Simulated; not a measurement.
# F6NaTl2Ru, r2SCANh: a self-consistent calculation at fixed positions

Program: an electronic-structure code (development build), plane waves with its own PAW datasets. The cell is a known structure type with other elements put in, then strained and with its atoms displaced. It was generated, and needn't be a real material.

## Input

Lengths are in Å, energies in eV and positions fractional. Keys for the starting density, mixing and convergence are left out.

```yaml
crystal:
  lattice:
    - [-0.001998, 4.230588, 4.23714]
    - [4.273577, -0.026258, 4.2614]
    - [4.25143, 4.2327, -0.00411]
  atoms:
    - { symbol: F, position: [0.778156, 0.237036, 0.231898] }
    - { symbol: F, position: [0.234748, 0.757581, 0.229917] }
    - { symbol: F, position: [0.209346, 0.79346, 0.763905] }
    - { symbol: F, position: [0.762396, 0.221124, 0.777978] }
    - { symbol: F, position: [0.276669, 0.223647, 0.75296] }
    - { symbol: F, position: [0.763023, 0.740078, 0.299209] }
    - { symbol: Na, position: [0.532029, 0.454744, 0.514756] }
    - { symbol: Tl, position: [0.314299, 0.260552, 0.241198] }
    - { symbol: Tl, position: [0.749427, 0.753331, 0.75424] }
    - { symbol: Ru, position: [0.002286, 0.985887, 0.007642] }
kpoints:
  mp_grid: { grid: [2, 2, 2], shift: [0, 0, 0] }
magnetization:
  spin_polarized: false
scf:
  occupations: { method: fermi_dirac }
hamiltonian:
  pseudopotentials: { kind: paw }
  xc: r2scanh
basis:
  ecutwfc: 500
```

## Result

The hybrid ran on the mesh above. Its free energy and density were then corrected to a 4×4×4 mesh, by adding the change that an r2SCAN run showed between the two meshes.

- Free energy: -35154.4255 eV per cell, -3515.4426 eV per atom (its zero depends on the PAW datasets)
- Valence electrons: 93
- k-points at the start of the run: 8
- Spin: not polarised

Electrons near each atom are the smooth valence density's integral over a sphere (radii in Å: F 0.96, Na 1.40, Tl 1.40, Ru 1.40). The spheres may overlap, only waves up to 11 Å⁻¹ are summed, and the values aren't ionic charges.

| Atom | Electrons |
|---|---|
| F 1 | 6.75 |
| F 2 | 6.75 |
| F 3 | 6.78 |
| F 4 | 6.76 |
| F 5 | 6.72 |
| F 6 | 6.73 |
| Na 7 | 8.62 |
| Tl 8 | 11.13 |
| Tl 9 | 11.11 |
| Ru 10 | 15.44 |

Long-wave Fourier components of the smooth valence density, as its integral over the cell times exp(-iG·r), in electrons:

| h k l | d, Å | Re | Im |
|---|---|---|---|
| 0 1 0 | 4.939 | 9.23 | -1.14 |
| 0 0 1 | 4.905 | 7.21 | 0.39 |
| 1 0 0 | 4.902 | 4.58 | 2.38 |
| 1 1 1 | 4.899 | 12.8 | -0.73 |
| 0 1 1 | 4.263 | 13.9 | 3.36 |
| 1 1 0 | 4.251 | 14.4 | 6.17 |
| 1 0 1 | 4.245 | 13.6 | -2.31 |
| 1 2 1 | 3.018 | 18.6 | 2.71 |
| 1 -1 0 | 3.017 | 18.8 | -9.62 |
| 0 1 -1 | 3.014 | 19.3 | -2.22 |
| 1 0 -1 | 3.003 | 19.0 | -3.58 |
| 1 1 2 | 3.000 | 18.1 | -7.28 |
| 2 1 1 | 2.994 | 17.3 | -4.05 |
| 0 2 1 | 2.578 | 1.56 | -0.79 |

This state isn't known to be the ground state.
